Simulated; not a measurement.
# Ga4Se6, PBE: a self-consistent calculation at fixed positions

Program: an electronic-structure code (development build), plane waves with its own PAW datasets. The cell is a known structure type with other elements put in, then strained and with its atoms displaced. It was generated, and needn't be a real material.

## Input

Lengths are in Å, energies in eV and positions fractional. Keys for the starting density, mixing and convergence are left out.

```yaml
crystal:
  lattice:
    - [-0.013015, 6.702916, -0.024447]
    - [5.887956, -3.362761, -0.002211]
    - [3.864126, 0.01557, -6.363235]
  atoms:
    - { symbol: Ga, position: [0.461513, 0.107253, 0.873213] }
    - { symbol: Ga, position: [0.658727, 0.049138, 0.390402] }
    - { symbol: Ga, position: [0.165467, 0.407834, 0.885605] }
    - { symbol: Ga, position: [0.246806, 0.407269, 0.38576] }
    - { symbol: Se, position: [0.073429, 0.016714, 0.99331] }
    - { symbol: Se, position: [0.891082, 0.947219, 0.532103] }
    - { symbol: Se, position: [0.246728, 0.676028, 0.492078] }
    - { symbol: Se, position: [0.43426, 0.684642, 0.01376] }
    - { symbol: Se, position: [0.772946, 0.37668, 0.959606] }
    - { symbol: Se, position: [0.534357, 0.361981, 0.466318] }
kpoints:
  mp_grid: { grid: [3, 4, 3], shift: [0.5, 0.5, 0.0] }
magnetization:
  spin_polarized: false
scf:
  occupations: { method: fermi_dirac }
  lower_state_search: "off"
hamiltonian:
  pseudopotentials: { kind: paw }
  xc: pbe
basis:
  ecutwfc: 420
```

## Result

- Free energy: -47949.9681 eV per cell, -4794.9968 eV per atom (its zero depends on the PAW datasets)
- Energy extrapolated to zero smearing: -47949.9679 eV per cell
- Valence electrons: 148
- k-points at the start of the run: 18
- Spin: not polarised

Electrons near each atom are the smooth valence density's integral over a sphere (radii in Å: Ga 1.40, Se 1.40). The spheres may overlap, only waves up to 11 Å⁻¹ are summed, and the values aren't ionic charges.

| Atom | Electrons |
|---|---|
| Ga 1 | 12.08 |
| Ga 2 | 12.15 |
| Ga 3 | 12.33 |
| Ga 4 | 12.51 |
| Se 5 | 15.20 |
| Se 6 | 15.18 |
| Se 7 | 15.14 |
| Se 8 | 15.08 |
| Se 9 | 15.02 |
| Se 10 | 15.15 |

Long-wave Fourier components of the smooth valence density, as the integral over the cell of the density times exp(-iG·r), in electrons:

| h k l | d, Å | Re | Im |
|---|---|---|---|
| 0 0 1 | 6.354 | -0.78 | 3.05 |
| 0 1 1 | 5.610 | 2.70 | -4.10 |
| 1 -1 0 | 5.593 | 0.23 | 18.2 |
| 1 0 0 | 5.556 | -11.9 | -14.4 |
| 0 1 0 | 5.019 | -2.87 | -14.6 |
| 1 0 1 | 4.970 | 6.65 | 2.70 |
| 1 -1 -1 | 4.954 | -16.2 | -4.85 |
| 1 -1 1 | 3.708 | 3.00 | -10.3 |
| 0 1 2 | 3.691 | 27.4 | -3.72 |
| 1 0 -1 | 3.680 | 3.46 | -9.58 |
| 1 -2 -1 | 3.390 | 3.47 | -50.7 |
| 1 1 1 | 3.379 | 0.24 | -59.2 |
| 2 -1 0 | 3.351 | 45.3 | 1.39 |
| 0 1 -1 | 3.208 | -4.39 | -8.04 |

This state isn't known to be the ground state.
